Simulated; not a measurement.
# Nb3O12K4, r2SCAN +U: a self-consistent calculation at fixed positions

Program: an electronic-structure code (development build), plane waves with its own PAW datasets. The cell is a crystal's, with a point defect. It was generated, and needn't be a real material.

## Input

Lengths are in Å, energies in eV and positions fractional. Keys for the starting density, mixing and convergence are left out.

```yaml
crystal:
  lattice:
    - [4.05309435, 4.05309435, 0.0]
    - [-4.05309435, 4.05309435, 0.0]
    - [0.0, 0.0, 8.10618871]
  atoms:
    - { symbol: Nb, position: [0.0, 0.0, 0.5] }
    - { symbol: Nb, position: [0.5, 0.5, 0.0] }
    - { symbol: Nb, position: [0.5, 0.5, 0.5] }
    - { symbol: O, position: [0.24772216, 0.75227784, 0.0] }
    - { symbol: O, position: [0.25, 0.75, 0.5] }
    - { symbol: O, position: [0.75227784, 0.24772216, 0.0] }
    - { symbol: O, position: [0.75, 0.25, 0.5] }
    - { symbol: O, position: [0.24772216, 0.24772216, 0.0] }
    - { symbol: O, position: [0.25, 0.25, 0.5] }
    - { symbol: O, position: [0.75227784, 0.75227784, 0.0] }
    - { symbol: O, position: [0.75, 0.75, 0.5] }
    - { symbol: O, position: [0.0, 0.0, 0.24772216] }
    - { symbol: O, position: [0.0, 0.0, 0.75227784] }
    - { symbol: O, position: [0.5, 0.5, 0.25] }
    - { symbol: O, position: [0.5, 0.5, 0.75] }
    - { symbol: K, position: [0.5, 0.0, 0.25] }
    - { symbol: K, position: [0.5, 0.0, 0.75] }
    - { symbol: K, position: [0.0, 0.5, 0.25] }
    - { symbol: K, position: [0.0, 0.5, 0.75] }
kpoints:
  mp_grid: { grid: [3, 3, 3], shift: [0.0, 0.0, 0.0] }
magnetization:
  spin_polarized: true
  initial_magnetization: 1.0
scf:
  occupations: { method: fermi_dirac }
hamiltonian:
  pseudopotentials: { kind: paw }
  xc: r2scan
  hubbard:
    projectors: all-electron-ortho-atomic
    sites: [{ species: O, l: p, u_eff: 8.75 }]
basis:
  ecutwfc: 500
total_charge: -4
```

## Result

- Free energy: -26625.6884 eV per cell, -1401.3520 eV per atom (its zero depends on the PAW datasets)
- Energy extrapolated to zero smearing: -26625.6400 eV per cell
- Valence electrons: 151
- k-points at the start of the run: 6
- Spin: collinear
- Total spin moment of the cell: about 2.8 μB

Electrons near each atom are the smooth valence density's integral over a sphere (radii in Å: Nb 1.40, O 0.95, K 1.40). The spheres may overlap, only waves up to 11 Å⁻¹ are summed, and the values aren't ionic charges. The spin moments are the program's own, from other spheres that don't overlap.

| Atom | Electrons | Spin moment, μB |
|---|---|---|
| Nb 1 | 11.65 | 0.12 |
| Nb 2 | 11.91 | -0.69 |
| Nb 3 | 11.72 | 0.20 |
| O 4 | 5.57 | 0.75 |
| O 5 | 5.93 | 0.00 |
| O 6 | 5.57 | 0.75 |
| O 7 | 5.93 | 0.00 |
| O 8 | 5.57 | 0.75 |
| O 9 | 5.93 | 0.00 |
| O 10 | 5.57 | 0.75 |
| O 11 | 5.93 | 0.00 |
| O 12 | 5.77 | 0.02 |
| O 13 | 5.77 | 0.02 |
| O 14 | 5.94 | -0.03 |
| O 15 | 5.94 | -0.03 |
| K 16 | 7.92 | 0.00 |
| K 17 | 7.92 | 0.00 |
| K 18 | 7.92 | 0.00 |
| K 19 | 7.92 | 0.00 |

Long-wave Fourier components of the smooth valence density, as its integral over the cell times exp(-iG·r), in electrons:

| h k l | d, Å | Re | Im |
|---|---|---|---|
| 0 0 1 | 8.106 | -11.4 | 0.00 |
| 0 1 0 | 5.732 | -9.66 | 0.00 |
| 1 0 0 | 5.732 | -9.66 | 0.00 |
| 0 1 1 | 4.680 | -8.72 | 0.00 |
| 0 1 -1 | 4.680 | -8.72 | 0.00 |
| 1 0 1 | 4.680 | -8.72 | 0.00 |
| 1 0 -1 | 4.680 | -8.72 | 0.00 |
| 0 0 2 | 4.053 | 21.3 | 0.00 |
| 1 1 0 | 4.053 | 22.1 | 0.00 |
| 1 -1 0 | 4.053 | 22.1 | 0.00 |
| 1 1 1 | 3.625 | -7.34 | 0.00 |
| 1 1 -1 | 3.625 | -7.34 | 0.00 |
| 1 -1 1 | 3.625 | -7.34 | 0.00 |
| 1 -1 -1 | 3.625 | -7.34 | 0.00 |

This state isn't known to be the ground state.
